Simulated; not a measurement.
# Cd2Ti2O6, PBE +U: a self-consistent calculation at fixed positions

Program: an electronic-structure code (development build), plane waves with its own PAW datasets. The cell matches entry 1010902 of the Crystallography Open Database, at 0.988 times its volume per atom.

## Input

Lengths are in Å, energies in eV and positions fractional. Keys for the starting density, mixing and convergence are left out.

```yaml
crystal:
  lattice:
    - [3.73472872, 3.73472872, 0.0]
    - [0.0, 3.73472872, 3.73472872]
    - [3.73472872, 0.0, 3.73472872]
  atoms:
    - { symbol: Cd, position: [0.0, 0.0, 0.0] }
    - { symbol: Cd, position: [0.5, 0.5, 0.5] }
    - { symbol: Ti, position: [0.25, 0.25, 0.25], spin: 1.0 }
    - { symbol: Ti, position: [0.75, 0.75, 0.75], spin: -1.0 }
    - { symbol: O, position: [0.25, 0.75, 0.75] }
    - { symbol: O, position: [0.75, 0.25, 0.25] }
    - { symbol: O, position: [0.25, 0.75, 0.25] }
    - { symbol: O, position: [0.75, 0.25, 0.75] }
    - { symbol: O, position: [0.25, 0.25, 0.75] }
    - { symbol: O, position: [0.75, 0.75, 0.25] }
kpoints:
  mp_grid: { grid: [4, 4, 4], shift: [0.0, 0.0, 0.0] }
magnetization:
  spin_polarized: true
scf:
  occupations: { method: cold, width: 0.2064 }
hamiltonian:
  pseudopotentials: { kind: paw }
  xc: pbe
  hubbard:
    projectors: all-electron-ortho-atomic
    sites: [{ species: Ti, l: d, u_eff: 4.54 }]
basis:
  ecutwfc: 420
```

## Result

- Free energy: -24892.5635 eV per cell, -2489.2563 eV per atom (its zero depends on the PAW datasets)
- Energy extrapolated to zero smearing: -24892.5454 eV per cell
- Valence electrons: 100
- k-points at the start of the run: 8
- Spin: collinear
- Total spin moment of the cell: about 0.0 μB

Electrons near each atom are the smooth valence density's integral over a sphere (radii in Å: Cd 1.40, Ti 1.40, O 0.95). The spheres may overlap, only waves up to 11 Å⁻¹ are summed, and the values aren't ionic charges. The spin moments are the program's own, from other spheres that don't overlap.

| Atom | Electrons | Spin moment, μB |
|---|---|---|
| Cd 1 | 20.89 | 0.00 |
| Cd 2 | 20.89 | 0.00 |
| Ti 3 | 10.36 | 1.62 |
| Ti 4 | 10.36 | -1.62 |
| O 5 | 5.83 | 0.00 |
| O 6 | 5.83 | 0.00 |
| O 7 | 5.83 | 0.00 |
| O 8 | 5.83 | 0.00 |
| O 9 | 5.83 | 0.00 |
| O 10 | 5.83 | 0.00 |

Long-wave Fourier components of the smooth valence density, as the integral over the cell of the density times exp(-iG·r), in electrons:

| h k l | d, Å | Re | Im |
|---|---|---|---|
| 1 0 1 | 3.735 | 23.4 | 0.00 |
| 0 1 1 | 3.735 | 23.4 | 0.00 |
| 1 1 0 | 3.735 | 23.4 | 0.00 |
| 2 1 1 | 2.641 | 29.1 | 0.00 |
| 0 1 -1 | 2.641 | 29.1 | 0.00 |
| 1 0 -1 | 2.641 | 29.1 | 0.00 |
| 1 1 2 | 2.641 | 29.1 | 0.00 |
| 1 2 1 | 2.641 | 29.1 | 0.00 |
| 1 -1 0 | 2.641 | 29.1 | 0.00 |
| 0 0 2 | 2.156 | -10.7 | 0.00 |
| 0 2 0 | 2.156 | -10.7 | 0.00 |
| 2 0 0 | 2.156 | -10.7 | 0.00 |
| 2 2 2 | 2.156 | -10.7 | 0.00 |
| 2 0 2 | 1.867 | 42.7 | 0.00 |

This state isn't known to be the ground state.
